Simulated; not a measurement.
# Pb2Ti2O6, PBE +U: a self-consistent calculation at fixed positions

Program: an electronic-structure code (development build), plane waves with its own PAW datasets. The cell matches entry 2107522 of the Crystallography Open Database, at 0.988 times its volume per atom.

## Input

Lengths are in Å, energies in eV and positions fractional. Keys for the starting density, mixing and convergence are left out.

```yaml
crystal:
  lattice:
    - [3.88913027, 3.88913027, 0.0]
    - [0.0, 3.88913027, 4.12461177]
    - [3.88913027, 0.0, 4.12461177]
  atoms:
    - { symbol: Pb, position: [0.0, 0.0, 0.0] }
    - { symbol: Pb, position: [0.5, 0.5, 0.5] }
    - { symbol: Ti, position: [0.2316, 0.2684, 0.2684] }
    - { symbol: Ti, position: [0.7316, 0.7684, 0.7684] }
    - { symbol: O, position: [0.445, 0.055, 0.055] }
    - { symbol: O, position: [0.945, 0.555, 0.555] }
    - { symbol: O, position: [0.4455, 0.5545, 0.0545] }
    - { symbol: O, position: [0.9455, 0.0545, 0.5545] }
    - { symbol: O, position: [0.4455, 0.0545, 0.5545] }
    - { symbol: O, position: [0.9455, 0.5545, 0.0545] }
kpoints:
  mp_grid: { grid: [4, 4, 4], shift: [0.0, 0.5, 0.5] }
magnetization:
  spin_polarized: true
scf:
  occupations: { method: methfessel_paxton, width: 0.013 }
hamiltonian:
  pseudopotentials: { kind: paw }
  xc: pbe
  hubbard:
    projectors: all-electron-ortho-atomic
    sites:
      - { species: Ti, l: d, u_eff: 1.8 }
      - { species: O, l: p, u_eff: 6.16 }
basis:
  ecutwfc: 420
```

## Result

- Free energy: -32206.3818 eV per cell, -3220.6382 eV per atom (its zero depends on the PAW datasets)
- Energy extrapolated to zero smearing: -32206.3818 eV per cell
- Valence electrons: 88
- k-points at the start of the run: 11
- Spin: collinear, with every site's spin moment under 0.01 μB

Electrons near each atom are the smooth valence density's integral over a sphere (radii in Å: Pb 1.40, Ti 1.40, O 0.95). The spheres may overlap, only waves up to 11 Å⁻¹ are summed, and the values aren't ionic charges.

| Atom | Electrons |
|---|---|
| Pb 1 | 11.78 |
| Pb 2 | 11.78 |
| Ti 3 | 11.96 |
| Ti 4 | 11.96 |
| O 5 | 5.80 |
| O 6 | 5.80 |
| O 7 | 5.81 |
| O 8 | 5.81 |
| O 9 | 5.81 |
| O 10 | 5.81 |

Long-wave Fourier components of the smooth valence density, as its integral over the cell times exp(-iG·r), in electrons:

| h k l | d, Å | Re | Im |
|---|---|---|---|
| 0 1 1 | 4.125 | -5.93 | 10.5 |
| 1 0 1 | 3.889 | -8.63 | 0.00 |
| 1 1 0 | 3.889 | -8.63 | 0.00 |
| 1 2 1 | 2.830 | 20.4 | 2.50 |
| 1 -1 0 | 2.830 | 20.4 | -2.50 |
| 1 0 -1 | 2.830 | 20.4 | -2.50 |
| 1 1 2 | 2.830 | 20.4 | 2.50 |
| 0 1 -1 | 2.750 | 18.0 | 0.00 |
| 2 1 1 | 2.750 | 18.0 | 0.00 |
| 0 2 0 | 2.288 | 16.9 | -11.5 |
| 0 0 2 | 2.288 | 16.9 | -11.5 |
| 2 0 0 | 2.288 | 16.9 | 11.5 |
| 2 2 2 | 2.288 | 16.9 | -11.5 |
| 0 2 2 | 2.062 | 21.6 | -23.4 |

This state isn't known to be the ground state.
